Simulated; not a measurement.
# SmGaPd3, r2SCAN: a self-consistent calculation at fixed positions

Program: an electronic-structure code (development build), plane waves with its own PAW datasets. The cell is a known structure type with other elements put in, at an estimated volume. It was generated, and needn't be a real material.

## Input

Lengths are in Å, energies in eV and positions fractional. Keys for the starting density, mixing and convergence are left out.

```yaml
crystal:
  lattice:
    - [4.347594, 0.0, 0.0]
    - [0.0, 4.347594, 0.0]
    - [0.0, 0.0, 4.347594]
  atoms:
    - { symbol: Sm, position: [0.0, 0.0, 0.0] }
    - { symbol: Ga, position: [0.5, 0.5, 0.5] }
    - { symbol: Pd, position: [0.0, 0.5, 0.5] }
    - { symbol: Pd, position: [0.5, 0.0, 0.5] }
    - { symbol: Pd, position: [0.5, 0.5, 0.0] }
kpoints:
  mp_grid: { grid: [4, 4, 4], shift: [0.5, 0.5, 0.5] }
magnetization:
  spin_polarized: false
scf:
  occupations: { method: fermi_dirac }
  lower_state_search: "off"
hamiltonian:
  pseudopotentials: { kind: paw }
  xc: r2scan
basis:
  ecutwfc: 500
```

## Result

- Free energy: -33000.4945 eV per cell, -6600.0989 eV per atom (its zero depends on the PAW datasets)
- Energy extrapolated to zero smearing: -33000.2744 eV per cell
- Valence electrons: 83
- k-points at the start of the run: 4
- Spin: not polarised

Electrons near each atom are the smooth valence density's integral over a sphere (radii in Å: Sm 1.40, Ga 1.40, Pd 1.40). The spheres may overlap, only waves up to 11 Å⁻¹ are summed, and the values aren't ionic charges.

| Atom | Electrons |
|---|---|
| Sm 1 | 13.73 |
| Ga 2 | 14.10 |
| Pd 3 | 17.80 |
| Pd 4 | 17.80 |
| Pd 5 | 17.80 |

Long-wave Fourier components of the smooth valence density, as its integral over the cell times exp(-iG·r), in electrons:

| h k l | d, Å | Re | Im |
|---|---|---|---|
| 0 0 1 | 4.348 | -13.8 | 0.00 |
| 0 1 0 | 4.348 | -13.8 | 0.00 |
| 1 0 0 | 4.348 | -13.8 | 0.00 |
| 0 1 1 | 3.074 | 6.14 | 0.00 |
| 0 1 -1 | 3.074 | 6.14 | 0.00 |
| 1 0 1 | 3.074 | 6.14 | 0.00 |
| 1 0 -1 | 3.074 | 6.14 | 0.00 |
| 1 1 0 | 3.074 | 6.14 | 0.00 |
| 1 -1 0 | 3.074 | 6.14 | 0.00 |
| 1 1 1 | 2.510 | 28.7 | 0.00 |
| 1 1 -1 | 2.510 | 28.7 | 0.00 |
| 1 -1 1 | 2.510 | 28.7 | 0.00 |
| 1 -1 -1 | 2.510 | 28.7 | 0.00 |
| 0 0 2 | 2.174 | 38.2 | 0.00 |

A later search on this cell and these settings reached a state 133 meV per atom lower, so the state above isn't the ground state.
